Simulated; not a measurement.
# Si2Pt2Th, PBEsol: a self-consistent calculation at fixed positions

Program: an electronic-structure code (development build), plane waves with its own PAW datasets. The cell is strained, with displaced atoms. It was generated, and needn't be a real material.

## Input

Lengths are in Å, energies in eV and positions fractional. Keys for the starting density, mixing and convergence are left out.

```yaml
crystal:
  lattice:
    - [0.000637, 4.263381, 0.01129]
    - [4.286592, 0.000637, 0.01078]
    - [2.13122, 2.119029, -4.933223]
  atoms:
    - { symbol: Si, position: [0.373329, 0.381582, 0.258421] }
    - { symbol: Si, position: [0.618355, 0.611355, 0.766729] }
    - { symbol: Pt, position: [0.747361, 0.254255, 0.503689] }
    - { symbol: Pt, position: [0.238369, 0.736791, 0.515618] }
    - { symbol: Th, position: [0.01409, 0.000471, 0.999055] }
kpoints:
  mp_grid: { grid: [5, 5, 4], shift: [0.0, 0.0, 0.0] }
magnetization:
  spin_polarized: false
scf:
  occupations: { method: cold, width: 0.179 }
  lower_state_search: "off"
hamiltonian:
  pseudopotentials: { kind: paw }
  xc: pbesol
basis:
  ecutwfc: 420
```

## Result

- Free energy: -39072.0036 eV per cell, -7814.4007 eV per atom (its zero depends on the PAW datasets)
- Energy extrapolated to zero smearing: -39072.0031 eV per cell
- Valence electrons: 56
- k-points at the start of the run: 51
- Spin: not polarised

Electrons near each atom are the smooth valence density's integral over a sphere (radii in Å: Si 1.40, Pt 1.40, Th 1.40). The spheres may overlap, only waves up to 11 Å⁻¹ are summed, and the values aren't ionic charges.

| Atom | Electrons |
|---|---|
| Si 1 | 3.77 |
| Si 2 | 3.75 |
| Pt 3 | 17.23 |
| Pt 4 | 17.23 |
| Th 5 | 8.50 |

Long-wave Fourier components of the smooth valence density, as its integral over the cell times exp(-iG·r), in electrons:

| h k l | d, Å | Re | Im |
|---|---|---|---|
| 0 0 1 | 4.944 | -21.7 | 1.83 |
| 0 1 0 | 3.940 | 1.59 | -0.12 |
| 0 1 1 | 3.926 | 3.79 | 0.16 |
| 1 0 0 | 3.922 | 3.90 | -0.58 |
| 1 0 1 | 3.908 | 3.41 | -0.36 |
| 1 1 1 | 3.023 | -15.9 | -0.68 |
| 1 -1 0 | 3.022 | -15.9 | -0.69 |
| 0 1 -1 | 2.619 | 5.26 | 0.21 |
| 1 0 -1 | 2.614 | 2.30 | -0.30 |
| 0 1 2 | 2.607 | 3.95 | -0.13 |
| 1 0 2 | 2.601 | 2.60 | -0.24 |
| 1 1 0 | 2.588 | 21.2 | 1.13 |
| 1 -1 -1 | 2.579 | 21.0 | 1.20 |
| 1 -1 1 | 2.579 | 21.1 | -1.02 |

This state isn't known to be the ground state.
